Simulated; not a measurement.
# O2Bi2F2Ca2, LDA: a self-consistent calculation at fixed positions

Program: an electronic-structure code (development build), plane waves with its own PAW datasets. The cell is strained, with displaced atoms. It was generated, and needn't be a real material.

## Input

Lengths are in Å, energies in eV and positions fractional. Keys for the starting density, mixing and convergence are left out.

```yaml
crystal:
  lattice:
    - [2.667286, 2.645653, -0.011396]
    - [2.692236, -2.670602, -0.036618]
    - [0.121735, -0.063949, -13.655231]
  atoms:
    - { symbol: O, position: [0.266127, 0.261164, 0.998534] }
    - { symbol: O, position: [0.76336, 0.751027, 0.997391] }
    - { symbol: Bi, position: [0.253445, 0.75395, 0.906669] }
    - { symbol: Bi, position: [0.717611, 0.279508, 0.091337] }
    - { symbol: F, position: [0.232417, 0.274886, 0.508919] }
    - { symbol: F, position: [0.761683, 0.77485, 0.506019] }
    - { symbol: Ca, position: [0.229365, 0.720025, 0.598314] }
    - { symbol: Ca, position: [0.784734, 0.255097, 0.407444] }
kpoints:
  mp_grid: { grid: [5, 5, 2], shift: [0.0, 0.5, 0.0] }
magnetization:
  spin_polarized: false
scf:
  occupations: { method: fermi_dirac }
  lower_state_search: "off"
hamiltonian:
  pseudopotentials: { kind: paw }
  xc: lda
basis:
  ecutwfc: 420
```

## Result

- Free energy: -30417.4213 eV per cell, -3802.1777 eV per atom (its zero depends on the PAW datasets)
- Energy extrapolated to zero smearing: -30417.3805 eV per cell
- Valence electrons: 76
- k-points at the start of the run: 26
- Spin: not polarised

Electrons near each atom are the smooth valence density's integral over a sphere (radii in Å: O 0.95, Bi 1.40, F 0.96, Ca 1.40). The spheres may overlap, only waves up to 11 Å⁻¹ are summed, and the values aren't ionic charges.

| Atom | Electrons |
|---|---|
| O 1 | 5.67 |
| O 2 | 5.67 |
| Bi 3 | 12.79 |
| Bi 4 | 12.81 |
| F 5 | 6.73 |
| F 6 | 6.72 |
| Ca 7 | 8.58 |
| Ca 8 | 8.48 |

Long-wave Fourier components of the smooth valence density, as its integral over the cell times exp(-iG·r), in electrons:

| h k l | d, Å | Re | Im |
|---|---|---|---|
| 0 0 1 | 13.653 | 6.35 | 1.24 |
| 0 0 2 | 6.827 | 41.0 | -1.05 |
| 0 0 3 | 4.551 | -2.43 | 1.92 |
| 0 1 0 | 3.792 | -3.30 | 0.09 |
| 1 0 0 | 3.757 | 1.15 | -0.29 |
| 0 1 1 | 3.671 | -17.6 | 0.72 |
| 0 1 -1 | 3.635 | 16.7 | -0.18 |
| 1 0 1 | 3.628 | 12.4 | 0.56 |
| 1 0 -1 | 3.617 | -21.9 | -0.81 |
| 0 0 4 | 3.413 | -0.03 | -1.36 |
| 0 1 2 | 3.342 | -6.28 | 2.02 |
| 1 0 2 | 3.300 | 5.43 | 2.27 |
| 0 1 -2 | 3.288 | 3.58 | -3.09 |
| 1 0 -2 | 3.283 | -3.39 | -1.19 |

This state isn't known to be the ground state.
